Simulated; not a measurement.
# CuO2Ca2Br2, r2SCAN: a self-consistent calculation at fixed positions

Program: an electronic-structure code (development build), plane waves with its own PAW datasets. The cell is strained, with displaced atoms. It was generated, and needn't be a real material.

## Input

Lengths are in Å, energies in eV and positions fractional. Keys for the starting density, mixing and convergence are left out.

```yaml
crystal:
  lattice:
    - [0.033645, 3.812989, -0.029621]
    - [3.806969, 0.033645, -0.00711]
    - [1.936146, 1.9893, -8.545724]
  atoms:
    - { symbol: Cu, position: [0.958792, 0.011855, 0.004792] }
    - { symbol: O, position: [0.526375, 0.988953, 0.003518] }
    - { symbol: O, position: [0.002197, 0.502874, 0.001176] }
    - { symbol: Ca, position: [0.384841, 0.441068, 0.185467] }
    - { symbol: Ca, position: [0.558485, 0.601522, 0.841902] }
    - { symbol: Br, position: [0.135504, 0.225037, 0.664089] }
    - { symbol: Br, position: [0.83724, 0.832661, 0.335611] }
kpoints:
  mp_grid: { grid: [5, 5, 2], shift: [0.0, 0.0, 0.5] }
magnetization:
  spin_polarized: false
scf:
  occupations: { method: gaussian, width: 0.0128 }
  lower_state_search: "off"
hamiltonian:
  pseudopotentials: { kind: paw }
  xc: r2scan
basis:
  ecutwfc: 500
```

## Result

- Free energy: -17006.2833 eV per cell, -2429.4690 eV per atom (its zero depends on the PAW datasets)
- Energy extrapolated to zero smearing: -17006.2831 eV per cell
- Valence electrons: 65
- k-points at the start of the run: 25
- Spin: not polarised

Electrons near each atom are the smooth valence density's integral over a sphere (radii in Å: Cu 1.40, O 0.95, Ca 1.40, Br 1.40). The spheres may overlap, only waves up to 11 Å⁻¹ are summed, and the values aren't ionic charges.

| Atom | Electrons |
|---|---|
| Cu 1 | 19.92 |
| O 2 | 5.88 |
| O 3 | 5.78 |
| Ca 4 | 8.53 |
| Ca 5 | 8.62 |
| Br 6 | 6.16 |
| Br 7 | 6.19 |

Long-wave Fourier components of the smooth valence density, as its integral over the cell times exp(-iG·r), in electrons:

| h k l | d, Å | Re | Im |
|---|---|---|---|
| 0 0 1 | 8.527 | 31.9 | -1.41 |
| 0 0 2 | 4.263 | 14.9 | 0.00 |
| 1 0 1 | 3.733 | 7.23 | 3.63 |
| 0 1 1 | 3.718 | 9.94 | 0.21 |
| 0 1 0 | 3.712 | 6.87 | 0.34 |
| 1 0 0 | 3.708 | 8.96 | 3.20 |
| 1 0 2 | 3.189 | 8.66 | 3.20 |
| 0 1 2 | 3.168 | 9.33 | -0.88 |
| 0 1 -1 | 3.158 | 8.65 | 0.99 |
| 1 0 -1 | 3.144 | 8.47 | 4.49 |
| 0 0 3 | 2.842 | 17.5 | 1.12 |
| 1 1 1 | 2.718 | 20.1 | 1.93 |
| 1 -1 0 | 2.670 | 18.4 | 9.69 |
| 1 1 2 | 2.599 | 7.76 | 2.05 |

This state isn't known to be the ground state.
